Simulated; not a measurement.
# Hg2Cl2, PBE: a self-consistent calculation at fixed positions

Program: an electronic-structure code (development build), plane waves with its own PAW datasets. The cell is a known structure type with other elements put in, then strained and with its atoms displaced. It was generated, and needn't be a real material.

## Input

Lengths are in Å, energies in eV and positions fractional. Keys for the starting density, mixing and convergence are left out.

```yaml
crystal:
  lattice:
    - [-0.012082, 6.372187, 0.100325]
    - [6.505927, -0.012082, -0.099947]
    - [3.33128, 3.095375, -5.309112]
  atoms:
    - { symbol: Hg, position: [0.100186, 0.108089, 0.786084] }
    - { symbol: Hg, position: [0.891339, 0.897655, 0.199165] }
    - { symbol: Cl, position: [0.370503, 0.338153, 0.289462] }
    - { symbol: Cl, position: [0.65761, 0.654013, 0.688401] }
kpoints:
  mp_grid: { grid: [3, 4, 4], shift: [0.0, 0.0, 0.5] }
magnetization:
  spin_polarized: false
scf:
  occupations: { method: fermi_dirac }
  lower_state_search: "off"
hamiltonian:
  pseudopotentials: { kind: paw }
  xc: pbe
basis:
  ecutwfc: 420
```

## Result

- Free energy: -29785.8173 eV per cell, -7446.4543 eV per atom (its zero depends on the PAW datasets)
- Energy extrapolated to zero smearing: -29785.8173 eV per cell
- Valence electrons: 54
- k-points at the start of the run: 24
- Spin: not polarised

Electrons near each atom are the smooth valence density's integral over a sphere (radii in Å: Hg 1.40, Cl 1.28). The spheres may overlap, only waves up to 11 Å⁻¹ are summed, and the values aren't ionic charges.

| Atom | Electrons |
|---|---|
| Hg 1 | 18.79 |
| Hg 2 | 18.80 |
| Cl 3 | 6.09 |
| Cl 4 | 6.10 |

Long-wave Fourier components of the smooth valence density, as the integral over the cell of the density times exp(-iG·r), in electrons:

| h k l | d, Å | Re | Im |
|---|---|---|---|
| 0 1 1 | 5.623 | 20.2 | 0.10 |
| 1 0 0 | 5.539 | 19.8 | 1.35 |
| 0 1 0 | 5.470 | 20.5 | -0.65 |
| 1 0 1 | 5.387 | 20.7 | 2.10 |
| 0 0 1 | 5.305 | 5.50 | 0.16 |
| 1 -1 0 | 4.558 | 42.3 | 0.24 |
| 1 1 1 | 4.544 | 42.3 | 1.81 |
| 1 -1 -1 | 3.536 | 5.90 | 0.38 |
| 1 1 0 | 3.452 | 4.40 | 0.24 |
| 1 1 2 | 3.450 | 5.47 | 0.63 |
| 1 -1 1 | 3.384 | 4.08 | 0.84 |
| 0 2 1 | 3.252 | 34.2 | 1.17 |
| 2 0 1 | 3.185 | 33.5 | 1.82 |
| 0 1 2 | 3.149 | -1.84 | 0.50 |

This state isn't known to be the ground state.
